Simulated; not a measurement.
# Au2Sn2Y2, PBE0: a self-consistent calculation at fixed positions

Program: an electronic-structure code (development build), plane waves with its own PAW datasets. The cell is a known structure type with other elements put in, then strained and with its atoms displaced. It was generated, and needn't be a real material.

## Input

Lengths are in Å, energies in eV and positions fractional. Keys for the starting density, mixing and convergence are left out.

```yaml
crystal:
  lattice:
    - [-2.607204, 3.840068, 3.989953]
    - [4.688467, -0.224004, -0.100075]
    - [2.254052, 3.560202, -3.938946]
  atoms:
    - { symbol: Au, position: [0.94263, 0.689668, 0.508414] }
    - { symbol: Au, position: [0.559628, 0.735485, 0.112237] }
    - { symbol: Sn, position: [0.331799, 0.04982, 0.274068] }
    - { symbol: Sn, position: [0.716874, 0.068987, 0.684184] }
    - { symbol: "Y", position: [0.300774, 0.333165, 0.706284] }
    - { symbol: "Y", position: [0.828899, 0.341122, 0.163663] }
kpoints:
  mp_grid: { grid: [2, 3, 2], shift: [0, 0, 0] }
magnetization:
  spin_polarized: false
scf:
  occupations: { method: gaussian, width: 0.1025 }
hamiltonian:
  pseudopotentials: { kind: paw }
  xc: pbe0
basis:
  ecutwfc: 420
```

## Result

The hybrid ran on the mesh above. Its free energy and density were then corrected to a 4×5×4 mesh, by adding the change that a PBE run showed between the two meshes.

- Free energy: -46057.9234 eV per cell, -7676.3206 eV per atom (its zero depends on the PAW datasets)
- Valence electrons: 88
- k-points at the start of the run: 8
- Spin: not polarised

Electrons near each atom are the smooth valence density's integral over a sphere (radii in Å: Au 1.40, Sn 1.40, Y 1.40). The spheres may overlap, only waves up to 11 Å⁻¹ are summed, and the values aren't ionic charges.

| Atom | Electrons |
|---|---|
| Au 1 | 18.15 |
| Au 2 | 18.15 |
| Sn 3 | 12.57 |
| Sn 4 | 12.65 |
| Y 5 | 8.80 |
| Y 6 | 9.03 |

Long-wave Fourier components of the smooth valence density, as the integral over the cell of the density times exp(-iG·r), in electrons:

| h k l | d, Å | Re | Im |
|---|---|---|---|
| 1 0 0 | 5.396 | -6.62 | 12.4 |
| 0 0 1 | 5.337 | -8.16 | -9.62 |
| 1 -1 0 | 4.126 | -2.08 | -2.50 |
| 1 -1 -1 | 4.087 | 12.6 | 17.2 |
| 0 1 0 | 3.937 | 4.97 | 8.60 |
| 1 0 -1 | 3.912 | -16.5 | -6.30 |
| 0 1 1 | 3.786 | 8.07 | -2.22 |
| 1 0 1 | 3.687 | -22.0 | 8.30 |
| 2 -1 -1 | 2.902 | -15.2 | -2.42 |
| 2 -1 0 | 2.867 | -18.3 | -28.2 |
| 1 -1 1 | 2.797 | -5.06 | 19.2 |
| 0 1 -1 | 2.779 | -8.78 | -0.62 |
| 1 -1 -2 | 2.760 | -11.9 | -6.62 |
| 2 0 0 | 2.698 | -1.12 | 9.61 |

This state isn't known to be the ground state.
